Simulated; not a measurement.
# CaTiO3, PBE: a self-consistent calculation at fixed positions

Program: an electronic-structure code (development build), plane waves with its own PAW datasets. The cell matches entry 1567490 of the Crystallography Open Database, at 1.003 times its volume per atom.

## Input

Lengths are in Å, energies in eV and positions fractional. Keys for the starting density, mixing and convergence are left out.

```yaml
crystal:
  lattice:
    - [3.900339, 0.0, 0.0]
    - [0.0, 3.900339, 0.0]
    - [0.0, 0.0, 3.900339]
  atoms:
    - { symbol: Ca, position: [0.0, 0.0, 0.0] }
    - { symbol: Ti, position: [0.5, 0.5, 0.5] }
    - { symbol: O, position: [0.0, 0.5, 0.5] }
    - { symbol: O, position: [0.5, 0.0, 0.5] }
    - { symbol: O, position: [0.5, 0.5, 0.0] }
kpoints:
  mp_grid: { grid: [5, 5, 5], shift: [0.0, 0.0, 0.0] }
magnetization:
  spin_polarized: false
scf:
  occupations: { method: fermi_dirac }
  lower_state_search: "off"
hamiltonian:
  pseudopotentials: { kind: paw }
  xc: pbe
basis:
  ecutwfc: 420
```

## Result

- Free energy: -6026.8149 eV per cell, -1205.3630 eV per atom (its zero depends on the PAW datasets)
- Energy extrapolated to zero smearing: -6026.8148 eV per cell
- Valence electrons: 40
- k-points at the start of the run: 10
- Spin: not polarised

Electrons near each atom are the smooth valence density's integral over a sphere (radii in Å: Ca 1.40, Ti 1.40, O 0.95). The spheres may overlap, only waves up to 11 Å⁻¹ are summed, and the values aren't ionic charges.

| Atom | Electrons |
|---|---|
| Ca 1 | 8.33 |
| Ti 2 | 12.08 |
| O 3 | 5.73 |
| O 4 | 5.73 |
| O 5 | 5.73 |

Long-wave Fourier components of the smooth valence density, as its integral over the cell times exp(-iG·r), in electrons:

| h k l | d, Å | Re | Im |
|---|---|---|---|
| 0 0 1 | 3.900 | -6.93 | 0.00 |
| 0 1 0 | 3.900 | -6.93 | 0.00 |
| 1 0 0 | 3.900 | -6.93 | 0.00 |
| 0 1 1 | 2.758 | 7.60 | 0.00 |
| 0 1 -1 | 2.758 | 7.60 | 0.00 |
| 1 0 1 | 2.758 | 7.60 | 0.00 |
| 1 0 -1 | 2.758 | 7.60 | 0.00 |
| 1 1 0 | 2.758 | 7.60 | 0.00 |
| 1 -1 0 | 2.758 | 7.60 | 0.00 |
| 1 1 1 | 2.252 | 9.29 | 0.00 |
| 1 1 -1 | 2.252 | 9.29 | 0.00 |
| 1 -1 1 | 2.252 | 9.29 | 0.00 |
| 1 -1 -1 | 2.252 | 9.29 | 0.00 |
| 0 0 2 | 1.950 | 16.8 | 0.00 |

This state isn't known to be the ground state.
